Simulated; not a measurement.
# N2CCl2Sr2, PBE: a self-consistent calculation at fixed positions

Program: an electronic-structure code (development build), plane waves with its own PAW datasets. The cell is a slab in vacuum. It was generated, and needn't be a real material.

## Input

Lengths are in Å, energies in eV and positions fractional. Keys for the starting density, mixing and convergence are left out.

```yaml
crystal:
  lattice:
    - [7.906868, 0.0, 0.0]
    - [-0.838, -7.266763, 0.0]
    - [0.0, 0.0, 10.386333]
  atoms:
    - { symbol: "N", position: [0.903161, 0.569576, 0.079965] }
    - { symbol: "N", position: [0.498874, 0.476125, 0.154494] }
    - { symbol: C, position: [0.416398, 0.546621, 0.242317] }
    - { symbol: Cl, position: [0.295388, 0.855394, 0.018632] }
    - { symbol: Cl, position: [0.108181, 0.184239, 0.215506] }
    - { symbol: Sr, position: [0.760961, 0.31044, 0.230735] }
    - { symbol: Sr, position: [0.640355, 0.727605, 0.005615] }
kpoints:
  mp_grid: { grid: [3, 3, 1], shift: [0.5, 0.5, 0.0] }
magnetization:
  spin_polarized: false
scf:
  occupations: { method: fermi_dirac }
  lower_state_search: "off"
hamiltonian:
  pseudopotentials: { kind: paw }
  xc: pbe
basis:
  ecutwfc: 420
```

## Result

- Free energy: -10265.0777 eV per cell, -1466.4397 eV per atom (its zero depends on the PAW datasets)
- Energy extrapolated to zero smearing: -10264.8970 eV per cell
- Valence electrons: 48
- k-points at the start of the run: 5
- Spin: not polarised

Electrons near each atom are the smooth valence density's integral over a sphere (radii in Å: N 1.02, C 1.06, Cl 1.28, Sr 1.40). The spheres may overlap, only waves up to 11 Å⁻¹ are summed, and the values aren't ionic charges.

| Atom | Electrons |
|---|---|
| N 1 | 4.30 |
| N 2 | 5.15 |
| C 3 | 4.06 |
| Cl 4 | 6.10 |
| Cl 5 | 6.10 |
| Sr 6 | 7.95 |
| Sr 7 | 7.96 |

Long-wave Fourier components of the smooth valence density, as the integral over the cell of the density times exp(-iG·r), in electrons:

| h k l | d, Å | Re | Im |
|---|---|---|---|
| 0 0 1 | 10.386 | 25.6 | -27.1 |
| 1 0 0 | 7.855 | -5.25 | 4.58 |
| 0 1 0 | 7.267 | -10.4 | 2.17 |
| 1 0 1 | 6.265 | -1.99 | 2.59 |
| 1 0 -1 | 6.265 | -7.72 | 2.31 |
| 0 1 1 | 5.954 | -13.9 | 20.8 |
| 0 1 -1 | 5.954 | 6.26 | 2.21 |
| 1 -1 0 | 5.668 | 3.57 | -0.12 |
| 0 0 2 | 5.193 | -1.85 | -14.3 |
| 1 1 0 | 5.053 | 6.60 | -17.9 |
| 1 -1 1 | 4.975 | 1.81 | -4.93 |
| 1 -1 -1 | 4.975 | 1.11 | 0.83 |
| 1 1 1 | 4.544 | -10.1 | -20.4 |
| 1 1 -1 | 4.544 | 5.58 | -1.76 |

This state isn't known to be the ground state.
